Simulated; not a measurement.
# Ag5Ba, PBE: a self-consistent calculation at fixed positions

Program: an electronic-structure code (development build), plane waves with its own PAW datasets. The cell is a known structure type with other elements put in, then strained and with its atoms displaced. It was generated, and needn't be a real material.

## Input

Lengths are in Å, energies in eV and positions fractional. Keys for the starting density, mixing and convergence are left out.

```yaml
crystal:
  lattice:
    - [2.961098, 5.054098, -0.232042]
    - [-2.856331, 4.993611, -0.060763]
    - [-0.136722, -0.134944, 4.664492]
  atoms:
    - { symbol: Ag, position: [0.32205, 0.326114, 0.012481] }
    - { symbol: Ag, position: [0.676491, 0.651878, 0.006045] }
    - { symbol: Ba, position: [0.980945, 0.002256, 0.001584] }
    - { symbol: Ag, position: [0.491743, 0.492586, 0.500535] }
    - { symbol: Ag, position: [0.511594, 0.98708, 0.506367] }
    - { symbol: Ag, position: [0.992843, 0.50836, 0.490425] }
kpoints:
  mp_grid: { grid: [4, 4, 4], shift: [0.5, 0.5, 0.0] }
magnetization:
  spin_polarized: false
scf:
  occupations: { method: fermi_dirac, width: 0.0157 }
  lower_state_search: "off"
hamiltonian:
  pseudopotentials: { kind: paw }
  xc: pbe
basis:
  ecutwfc: 420
```

## Result

- Free energy: -43903.3123 eV per cell, -7317.2187 eV per atom (its zero depends on the PAW datasets)
- Energy extrapolated to zero smearing: -43903.3111 eV per cell
- Valence electrons: 105
- k-points at the start of the run: 32
- Spin: not polarised

Electrons near each atom are the smooth valence density's integral over a sphere (radii in Å: Ag 1.40, Ba 1.40). The spheres may overlap, only waves up to 11 Å⁻¹ are summed, and the values aren't ionic charges.

| Atom | Electrons |
|---|---|
| Ag 1 | 18.08 |
| Ag 2 | 18.10 |
| Ba 3 | 7.36 |
| Ag 4 | 18.07 |
| Ag 5 | 18.07 |
| Ag 6 | 18.09 |

Long-wave Fourier components of the smooth valence density, as the integral over the cell of the density times exp(-iG·r), in electrons:

| h k l | d, Å | Re | Im |
|---|---|---|---|
| 1 0 0 | 5.068 | -24.2 | 1.79 |
| 1 1 0 | 5.017 | -27.3 | 0.99 |
| 0 1 0 | 4.988 | -26.7 | 0.16 |
| 0 0 1 | 4.653 | -9.78 | -2.17 |
| 1 0 -1 | 3.571 | 6.62 | 0.36 |
| 1 1 -1 | 3.513 | 3.02 | -3.23 |
| 0 1 1 | 3.439 | 3.22 | -0.13 |
| 0 1 -1 | 3.367 | 4.17 | -4.27 |
| 1 1 1 | 3.318 | 3.56 | -0.84 |
| 1 0 1 | 3.299 | 5.11 | -1.19 |
| 2 1 0 | 2.922 | 15.4 | -0.48 |
| 1 -1 0 | 2.905 | 15.5 | -0.41 |
| 1 2 0 | 2.876 | 15.2 | 0.17 |
| 2 1 -1 | 2.567 | 35.1 | 5.27 |

This state isn't known to be the ground state.
